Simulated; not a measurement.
# Na6, r2SCAN: a self-consistent calculation at fixed positions

Program: an electronic-structure code (development build), plane waves with its own PAW datasets. The system is an isolated atom, molecule or cluster in a periodic box.

## Input

Lengths are in Å, energies in eV and positions fractional. Keys for the starting density, mixing and convergence are left out.

```yaml
crystal:
  lattice:
    - [11.116021, 0.0, 0.0]
    - [0.0, 14.339922, 0.0]
    - [0.0, 0.0, 12.169325]
  atoms:
    - { symbol: Na, position: [0.609457309, 0.477951348, 0.58364255] }
    - { symbol: Na, position: [0.61836193, 0.519827695, 0.31218546] }
    - { symbol: Na, position: [0.38229964, 0.637709385, 0.532906834] }
    - { symbol: Na, position: [0.575095886, 0.26493075, 0.468161642] }
    - { symbol: Na, position: [0.65823326, 0.73506925, 0.428572716] }
    - { symbol: Na, position: [0.34176674, 0.383226471, 0.68781454] }
kpoints:
  mp_grid: { grid: [1, 1, 1], shift: [0.0, 0.0, 0.0] }
magnetization:
  spin_polarized: false
scf:
  occupations: { method: cold, width: 0.0327 }
  lower_state_search: "off"
hamiltonian:
  pseudopotentials: { kind: paw }
  xc: r2scan
basis:
  ecutwfc: 500
```

## Result

- Free energy: -8928.0516 eV per cell, -1488.0086 eV per atom (its zero depends on the PAW datasets)
- Energy extrapolated to zero smearing: -8928.0516 eV per cell
- Valence electrons: 54
- k-points at the start of the run: 1
- Spin: not polarised

Electrons near each atom are the smooth valence density's integral over a sphere (radii in Å: Na 1.40). The spheres may overlap, only waves up to 11 Å⁻¹ are summed, and the values aren't ionic charges.

| Atom | Electrons |
|---|---|
| Na 1 | 8.17 |
| Na 2 | 8.18 |
| Na 3 | 8.17 |
| Na 4 | 8.17 |
| Na 5 | 8.18 |
| Na 6 | 8.17 |

Long-wave Fourier components of the smooth valence density, as its integral over the cell times exp(-iG·r), in electrons:

| h k l | d, Å | Re | Im |
|---|---|---|---|
| 0 1 0 | 14.340 | -31.5 | 0.65 |
| 0 0 1 | 12.169 | -39.2 | 0.67 |
| 1 0 0 | 11.116 | -36.8 | 9.45 |
| 0 1 1 | 9.278 | 27.6 | -5.65 |
| 0 1 -1 | 9.278 | 12.8 | 0.07 |
| 1 1 0 | 8.786 | 18.1 | -1.84 |
| 1 -1 0 | 8.786 | 25.0 | -4.45 |
| 1 0 1 | 8.207 | 41.8 | -8.40 |
| 1 0 -1 | 8.207 | 13.3 | -8.93 |
| 0 2 0 | 7.170 | -0.75 | 0.28 |
| 1 1 1 | 7.123 | -26.5 | 3.16 |
| 1 1 -1 | 7.123 | -2.34 | 0.84 |
| 1 -1 1 | 7.123 | -19.1 | 3.71 |
| 1 -1 -1 | 7.123 | -8.91 | 0.96 |

This state isn't known to be the ground state.
